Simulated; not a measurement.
# Co3B3As3, a composed functional: a self-consistent calculation at fixed positions

Program: an electronic-structure code (development build), plane waves with its own PAW datasets. The cell is a known structure type with other elements put in, at an estimated volume. It was generated, and needn't be a real material.

## Input

Lengths are in Å, energies in eV and positions fractional. Keys for the starting density, mixing and convergence are left out.

```yaml
crystal:
  lattice:
    - [6.096806, 0.0, 0.0]
    - [-3.048403, 5.27999, 0.0]
    - [0.0, 0.0, 3.38176]
  atoms:
    - { symbol: Co, position: [0.594, 0.0, 0.5] }
    - { symbol: Co, position: [0.406, 0.406, 0.5] }
    - { symbol: Co, position: [0.0, 0.594, 0.5] }
    - { symbol: B, position: [0.257, 0.0, 0.0] }
    - { symbol: B, position: [0.743, 0.743, 0.0] }
    - { symbol: B, position: [0.0, 0.257, 0.0] }
    - { symbol: As, position: [0.0, 0.0, 0.5] }
    - { symbol: As, position: [0.3333, 0.6667, 0.0] }
    - { symbol: As, position: [0.6667, 0.3333, 0.0] }
kpoints:
  mp_grid: { grid: [2, 2, 4], shift: [0, 0, 0] }
magnetization:
  spin_polarized: false
scf:
  occupations: { method: methfessel_paxton, width: 0.0118 }
hamiltonian:
  pseudopotentials: { kind: paw }
  xc:
    exchange: pbe
    correlation: pbe
    exx: { coeff: 0.259, omega: 0.248 }
basis:
  ecutwfc: 420
```

## Result

The hybrid ran on the mesh above. Its free energy and density were then corrected to a 4×4×5 mesh, by adding the change that a PBE run showed between the two meshes.

- Free energy: -30400.9933 eV per cell, -3377.8881 eV per atom (its zero depends on the PAW datasets)
- Valence electrons: 105
- k-points at the start of the run: 9
- Spin: not polarised

Electrons near each atom are the smooth valence density's integral over a sphere (radii in Å: Co 1.39, B 1.15, As 1.40). The spheres may overlap, only waves up to 11 Å⁻¹ are summed, and the values aren't ionic charges.

| Atom | Electrons |
|---|---|
| Co 1 | 16.74 |
| Co 2 | 16.73 |
| Co 3 | 16.74 |
| B 4 | 2.53 |
| B 5 | 2.53 |
| B 6 | 2.53 |
| As 7 | 14.43 |
| As 8 | 14.47 |
| As 9 | 14.47 |

Long-wave Fourier components of the smooth valence density, as its integral over the cell times exp(-iG·r), in electrons:

| h k l | d, Å | Re | Im |
|---|---|---|---|
| 1 0 0 | 5.280 | -7.99 | 0.00 |
| 0 1 0 | 5.280 | -7.99 | 0.00 |
| 1 -1 0 | 5.280 | -8.01 | 0.00 |
| 0 0 1 | 3.382 | -24.9 | 0.00 |
| 1 1 0 | 3.048 | 12.5 | 23.3 |
| 2 -1 0 | 3.048 | 12.5 | -23.3 |
| 1 -2 0 | 3.048 | 12.5 | 23.3 |
| 0 1 1 | 2.848 | -10.1 | 0.00 |
| 0 1 -1 | 2.848 | -10.1 | 0.00 |
| 1 0 1 | 2.848 | -10.1 | 0.00 |
| 1 0 -1 | 2.848 | -10.1 | 0.00 |
| 1 -1 1 | 2.848 | -10.1 | 0.00 |
| 1 -1 -1 | 2.848 | -10.1 | 0.00 |
| 2 0 0 | 2.640 | 19.7 | 0.00 |

This state isn't known to be the ground state.
